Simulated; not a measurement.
# S4InAs, PBE with spin-orbit coupling: a self-consistent calculation at fixed positions

Program: an electronic-structure code (development build), plane waves with its own PAW datasets. The cell is a known structure type with other elements put in, then strained and with its atoms displaced. It was generated, and needn't be a real material.

## Input

Lengths are in Å, energies in eV and positions fractional. Keys for the starting density, mixing and convergence are left out.

```yaml
crystal:
  lattice:
    - [-0.003638, 5.65315, -0.001405]
    - [5.655187, -0.003638, -0.002063]
    - [2.827436, 2.825888, -4.550158]
  atoms:
    - { symbol: S, position: [0.36682, 0.440797, 0.753708] }
    - { symbol: S, position: [0.561671, 0.101413, 0.273204] }
    - { symbol: S, position: [0.895288, 0.83733, 0.720885] }
    - { symbol: S, position: [0.164577, 0.630737, 0.253075] }
    - { symbol: In, position: [0.986417, 0.99527, 0.002243] }
    - { symbol: As, position: [0.252736, 0.779791, 0.482683] }
kpoints:
  mp_grid: { grid: [4, 4, 4], shift: [0.5, 0.5, 0.0] }
magnetization:
  noncollinear: true
  spin_orbit: true
scf:
  occupations: { method: fermi_dirac }
hamiltonian:
  pseudopotentials: { kind: paw_fr }
  xc: pbe
basis:
  ecutwfc: 420
```

## Result

- Free energy: -14064.2455 eV per cell, -2344.0409 eV per atom (its zero depends on the PAW datasets)
- Energy extrapolated to zero smearing: -14064.2455 eV per cell
- Valence electrons: 52
- k-points at the start of the run: 32
- Spin: spinor wavefunctions, with every site's spin moment under 0.01 μB

Electrons near each atom are the smooth valence density's integral over a sphere (radii in Å: S 1.32, In 1.40, As 1.40). The spheres may overlap, only waves up to 11 Å⁻¹ are summed, and the values aren't ionic charges.

| Atom | Electrons |
|---|---|
| S 1 | 5.32 |
| S 2 | 5.69 |
| S 3 | 5.57 |
| S 4 | 5.39 |
| In 5 | 11.50 |
| As 6 | 15.26 |

Long-wave Fourier components of the smooth valence density, as its integral over the cell times exp(-iG·r), in electrons:

| h k l | d, Å | Re | Im |
|---|---|---|---|
| 0 1 1 | 4.804 | 6.67 | -14.9 |
| 1 0 1 | 4.803 | 7.22 | 14.5 |
| 0 1 0 | 4.801 | 11.0 | 15.2 |
| 1 0 0 | 4.801 | 8.49 | -14.2 |
| 0 0 1 | 4.548 | -3.68 | -1.43 |
| 1 -1 0 | 4.001 | -2.65 | -1.25 |
| 1 1 1 | 3.995 | -2.39 | 2.70 |
| 1 -1 -1 | 3.004 | 17.8 | -8.43 |
| 1 -1 1 | 3.004 | 16.8 | 13.2 |
| 1 1 2 | 3.003 | 17.5 | -9.12 |
| 1 1 0 | 3.001 | 17.2 | 8.66 |
| 0 2 1 | 2.828 | 8.29 | -2.03 |
| 2 0 1 | 2.827 | 7.97 | 1.52 |
| 0 1 2 | 2.673 | 8.09 | 7.74 |

This state isn't known to be the ground state.
